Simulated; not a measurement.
# Eu6N8, r2SCAN: a self-consistent calculation at fixed positions

Program: an electronic-structure code (development build), plane waves with its own PAW datasets. The cell is a known structure type with other elements put in, at an estimated volume. It was generated, and needn't be a real material.

## Input

Lengths are in Å, energies in eV and positions fractional. Keys for the starting density, mixing and convergence are left out.

```yaml
crystal:
  lattice:
    - [4.567389, 7.910946, 0.0]
    - [-4.567389, 7.910946, 0.0]
    - [0.0, 0.0, 3.49119]
  atoms:
    - { symbol: Eu, position: [0.76847, 0.40609, 0.25] }
    - { symbol: Eu, position: [0.59392, 0.17455, 0.75] }
    - { symbol: Eu, position: [0.82544, 0.76848, 0.25] }
    - { symbol: Eu, position: [0.23153, 0.59391, 0.75] }
    - { symbol: Eu, position: [0.40608, 0.82545, 0.25] }
    - { symbol: Eu, position: [0.17456, 0.23152, 0.75] }
    - { symbol: "N", position: [0.03055, 0.29973, 0.2487] }
    - { symbol: "N", position: [0.70027, 0.33028, 0.7487] }
    - { symbol: "N", position: [0.66972, 0.03055, 0.2487] }
    - { symbol: "N", position: [0.96945, 0.70027, 0.7487] }
    - { symbol: "N", position: [0.29973, 0.66972, 0.2487] }
    - { symbol: "N", position: [0.33028, 0.96945, 0.7487] }
    - { symbol: "N", position: [0.66666, 0.66667, 0.2515] }
    - { symbol: "N", position: [0.33333, 0.33333, 0.7515] }
kpoints:
  mp_grid: { grid: [3, 3, 5], shift: [0.0, 0.0, 0.5] }
magnetization:
  spin_polarized: false
scf:
  occupations: { method: fermi_dirac }
  lower_state_search: standard
hamiltonian:
  pseudopotentials: { kind: paw }
  xc: r2scan
basis:
  ecutwfc: 500
```

## Result

- Free energy: -55721.7597 eV per cell, -3980.1257 eV per atom (its zero depends on the PAW datasets)
- Energy extrapolated to zero smearing: -55721.4700 eV per cell
- Valence electrons: 142
- k-points at the start of the run: 9
- Spin: not polarised

Electrons near each atom are the smooth valence density's integral over a sphere (radii in Å: Eu 1.40, N 1.02). The spheres may overlap, only waves up to 11 Å⁻¹ are summed, and the values aren't ionic charges.

| Atom | Electrons |
|---|---|
| Eu 1 | 15.40 |
| Eu 2 | 15.40 |
| Eu 3 | 15.40 |
| Eu 4 | 15.40 |
| Eu 5 | 15.40 |
| Eu 6 | 15.40 |
| N 7 | 4.99 |
| N 8 | 4.99 |
| N 9 | 4.99 |
| N 10 | 4.99 |
| N 11 | 4.99 |
| N 12 | 4.99 |
| N 13 | 5.00 |
| N 14 | 5.00 |

Long-wave Fourier components of the smooth valence density, as its integral over the cell times exp(-iG·r), in electrons:

| h k l | d, Å | Re | Im |
|---|---|---|---|
| 0 1 0 | 7.911 | -10.9 | 0.00 |
| 1 0 0 | 7.911 | -10.9 | 0.00 |
| 1 1 0 | 7.911 | -10.9 | 0.00 |
| 1 2 0 | 4.567 | -18.9 | 0.00 |
| 1 -1 0 | 4.567 | -18.9 | 0.00 |
| 2 1 0 | 4.567 | -18.9 | 0.00 |
| 0 2 0 | 3.955 | -35.4 | 0.00 |
| 2 0 0 | 3.955 | -35.4 | 0.00 |
| 2 2 0 | 3.955 | -35.4 | 0.00 |
| 0 1 1 | 3.194 | 31.3 | -0.08 |
| 0 1 -1 | 3.194 | -31.3 | -0.08 |
| 1 0 1 | 3.194 | 31.3 | -0.08 |
| 1 0 -1 | 3.194 | -31.3 | -0.08 |
| 1 1 1 | 3.194 | -31.3 | 0.08 |

This state isn't known to be the ground state.
